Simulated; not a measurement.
# Ga4S6, PBE: a self-consistent calculation at fixed positions

Program: an electronic-structure code (development build), plane waves with its own PAW datasets. The cell is a known structure type with other elements put in, at an estimated volume, with no exact symmetry. It was generated, and needn't be a real material.

## Input

Lengths are in Å, energies in eV and positions fractional. Keys for the starting density, mixing and convergence are left out.

```yaml
crystal:
  lattice:
    - [-0.03342647, 6.26130213, -0.04613849]
    - [5.46577298, -3.15967916, 0.06497089]
    - [3.52025316, 0.02434815, -5.79783162]
  atoms:
    - { symbol: Ga, position: [0.419074, 0.058127, 0.84739], spin: 0.1 }
    - { symbol: Ga, position: [0.680892, 0.11094, 0.360928], spin: 0.1 }
    - { symbol: Ga, position: [0.1247, 0.424039, 0.907513], spin: 0.1 }
    - { symbol: Ga, position: [0.237305, 0.428905, 0.38983], spin: 0.1 }
    - { symbol: S, position: [0.092876, 0.062513, 0.943764], spin: 0.1 }
    - { symbol: S, position: [0.846469, 0.91242, 0.544583], spin: 0.1 }
    - { symbol: S, position: [0.248344, 0.67083, 0.531901], spin: 0.1 }
    - { symbol: S, position: [0.445904, 0.650875, 0.009751], spin: 0.1 }
    - { symbol: S, position: [0.769108, 0.366892, 0.975178], spin: 0.1 }
    - { symbol: S, position: [0.545553, 0.379743, 0.481116], spin: 0.1 }
kpoints:
  mp_grid: { grid: [4, 4, 3], shift: [0.5, 0.5, 0.0] }
magnetization:
  spin_polarized: true
scf:
  occupations: { method: fermi_dirac, width: 0.0447 }
hamiltonian:
  pseudopotentials: { kind: paw }
  xc: pbe
basis:
  ecutwfc: 420
total_charge: 1.0
```

## Result

- Free energy: -20553.4080 eV per cell, -2055.3408 eV per atom (its zero depends on the PAW datasets)
- Energy extrapolated to zero smearing: -20553.3914 eV per cell
- Valence electrons: 87
- k-points at the start of the run: 24
- Spin: collinear
- Total spin moment of the cell: about 0.7 μB

Electrons near each atom are the smooth valence density's integral over a sphere (radii in Å: Ga 1.40, S 1.32). The spheres may overlap, only waves up to 11 Å⁻¹ are summed, and the values aren't ionic charges. The spin moments are the program's own, from other spheres that don't overlap.

| Atom | Electrons | Spin moment, μB |
|---|---|---|
| Ga 1 | 12.23 | 0.00 |
| Ga 2 | 12.35 | 0.00 |
| Ga 3 | 13.02 | 0.00 |
| Ga 4 | 12.47 | 0.00 |
| S 5 | 5.45 | 0.16 |
| S 6 | 5.28 | 0.10 |
| S 7 | 5.54 | 0.05 |
| S 8 | 5.40 | 0.01 |
| S 9 | 5.47 | 0.01 |
| S 10 | 5.41 | 0.05 |

Long-wave Fourier components of the smooth valence density, as its integral over the cell times exp(-iG·r), in electrons:

| h k l | d, Å | Re | Im |
|---|---|---|---|
| 0 0 1 | 5.824 | -0.10 | 3.39 |
| 1 -1 0 | 5.244 | -12.0 | 18.1 |
| 1 0 0 | 5.164 | -7.16 | -13.3 |
| 0 1 1 | 5.161 | -2.97 | 2.35 |
| 0 1 0 | 4.679 | -3.83 | -18.7 |
| 1 0 1 | 4.595 | 14.0 | -5.06 |
| 1 -1 -1 | 4.572 | -14.5 | -4.35 |
| 1 -1 1 | 3.454 | 6.01 | -6.91 |
| 1 0 -1 | 3.398 | -4.14 | -7.79 |
| 0 1 2 | 3.364 | 9.24 | 0.44 |
| 1 -2 -1 | 3.155 | 3.13 | -23.0 |
| 2 -1 0 | 3.130 | 19.4 | 6.06 |
| 1 1 1 | 3.127 | 1.52 | -31.7 |
| 0 1 -1 | 2.978 | 2.06 | -4.64 |

This state isn't known to be the ground state.
